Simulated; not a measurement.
# Si2Ir2Nd, RPBE: a self-consistent calculation at fixed positions

Program: an electronic-structure code (development build), plane waves with its own PAW datasets. The cell matches entry 1539467 of the Crystallography Open Database, at 0.984 times its volume per atom.

## Input

Lengths are in Å, energies in eV and positions fractional. Keys for the starting density, mixing and convergence are left out.

```yaml
crystal:
  lattice:
    - [0.0, 4.056017, 0.0]
    - [4.056017, 0.0, 0.0]
    - [2.028009, 2.028009, -5.021286]
  atoms:
    - { symbol: Si, position: [0.375, 0.375, 0.25] }
    - { symbol: Si, position: [0.625, 0.625, 0.75] }
    - { symbol: Ir, position: [0.75, 0.25, 0.5] }
    - { symbol: Ir, position: [0.25, 0.75, 0.5] }
    - { symbol: Nd, position: [0.0, 0.0, 0.0] }
kpoints:
  mp_grid: { grid: [5, 5, 4], shift: [0.0, 0.0, 0.0] }
magnetization:
  spin_polarized: false
scf:
  occupations: { method: cold, width: 0.0242 }
  lower_state_search: "off"
hamiltonian:
  pseudopotentials: { kind: paw }
  xc: rpbe
basis:
  ecutwfc: 420
```

## Result

- Free energy: -32519.6562 eV per cell, -6503.9312 eV per atom (its zero depends on the PAW datasets)
- Energy extrapolated to zero smearing: -32519.6561 eV per cell
- Valence electrons: 56
- k-points at the start of the run: 33
- Spin: not polarised

Electrons near each atom are the smooth valence density's integral over a sphere (radii in Å: Si 1.40, Ir 1.40, Nd 1.40). The spheres may overlap, only waves up to 11 Å⁻¹ are summed, and the values aren't ionic charges.

| Atom | Electrons |
|---|---|
| Si 1 | 4.10 |
| Si 2 | 4.10 |
| Ir 3 | 16.32 |
| Ir 4 | 16.32 |
| Nd 5 | 11.59 |

Long-wave Fourier components of the smooth valence density, as its integral over the cell times exp(-iG·r), in electrons:

| h k l | d, Å | Re | Im |
|---|---|---|---|
| 0 0 1 | 5.021 | -17.4 | 0.00 |
| 0 1 1 | 3.761 | 5.84 | 0.00 |
| 1 0 1 | 3.761 | 5.84 | 0.00 |
| 0 1 0 | 3.761 | 5.84 | 0.00 |
| 1 0 0 | 3.761 | 5.84 | 0.00 |
| 1 1 1 | 2.868 | -11.1 | 0.00 |
| 1 -1 0 | 2.868 | -11.1 | 0.00 |
| 0 1 2 | 2.582 | 6.15 | 0.00 |
| 1 0 2 | 2.582 | 6.15 | 0.00 |
| 0 1 -1 | 2.582 | 6.15 | 0.00 |
| 1 0 -1 | 2.582 | 6.15 | 0.00 |
| 0 0 2 | 2.511 | 19.9 | 0.00 |
| 1 1 2 | 2.490 | 20.9 | 0.00 |
| 1 -1 1 | 2.490 | 20.9 | 0.00 |

This state isn't known to be the ground state.
